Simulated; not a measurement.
# WCl6, r2SCAN: a self-consistent calculation at fixed positions

Program: an electronic-structure code (development build), plane waves with its own PAW datasets. The cell is strained, with displaced atoms. It was generated, and needn't be a real material.

## Input

Lengths are in Å, energies in eV and positions fractional. Keys for the starting density, mixing and convergence are left out.

```yaml
crystal:
  lattice:
    - [3.05981, 5.312838, -0.079845]
    - [-3.076073, 5.322228, -0.127062]
    - [-3.02753, 1.668105, 5.599455]
  atoms:
    - { symbol: W, position: [0.017089, 0.978357, 0.009198] }
    - { symbol: Cl, position: [0.386762, 0.856434, 0.252137] }
    - { symbol: Cl, position: [0.782092, 0.151883, 0.249555] }
    - { symbol: Cl, position: [0.104947, 0.528261, 0.241293] }
    - { symbol: Cl, position: [0.617611, 0.160328, 0.752675] }
    - { symbol: Cl, position: [0.214198, 0.874333, 0.779211] }
    - { symbol: Cl, position: [0.9173, 0.456354, 0.763253] }
kpoints:
  mp_grid: { grid: [4, 4, 3], shift: [0.0, 0.0, 0.5] }
magnetization:
  spin_polarized: false
scf:
  occupations: { method: fermi_dirac, width: 0.0187 }
  lower_state_search: "off"
hamiltonian:
  pseudopotentials: { kind: paw }
  xc: r2scan
basis:
  ecutwfc: 500
```

## Result

- Free energy: -16905.2185 eV per cell, -2415.0312 eV per atom (its zero depends on the PAW datasets)
- Energy extrapolated to zero smearing: -16905.2185 eV per cell
- Valence electrons: 56
- k-points at the start of the run: 26
- Spin: not polarised

Electrons near each atom are the smooth valence density's integral over a sphere (radii in Å: W 1.40, Cl 1.28). The spheres may overlap, only waves up to 11 Å⁻¹ are summed, and the values aren't ionic charges.

| Atom | Electrons |
|---|---|
| W 1 | 12.61 |
| Cl 2 | 6.22 |
| Cl 3 | 6.21 |
| Cl 4 | 6.24 |
| Cl 5 | 6.21 |
| Cl 6 | 6.40 |
| Cl 7 | 6.22 |

Long-wave Fourier components of the smooth valence density, as its integral over the cell times exp(-iG·r), in electrons:

| h k l | d, Å | Re | Im |
|---|---|---|---|
| 0 0 1 | 5.654 | 13.0 | -0.78 |
| 1 1 0 | 5.128 | 14.0 | -0.28 |
| 1 0 0 | 5.057 | 13.7 | -1.45 |
| 0 1 1 | 5.029 | 13.6 | 1.45 |
| 0 1 0 | 4.574 | 12.4 | -0.08 |
| 1 0 -1 | 4.512 | 13.3 | -1.89 |
| 1 1 1 | 4.427 | 12.0 | -0.76 |
| 1 1 -1 | 3.379 | 6.59 | 0.36 |
| 1 0 1 | 3.303 | 6.27 | -1.42 |
| 0 1 2 | 3.264 | 5.17 | 2.39 |
| 1 2 1 | 3.072 | -4.08 | 1.67 |
| 1 -1 -1 | 3.068 | -3.32 | -2.34 |
| 2 1 0 | 3.065 | -1.07 | 0.02 |
| 0 1 -1 | 2.903 | 4.74 | 1.49 |

This state isn't known to be the ground state.
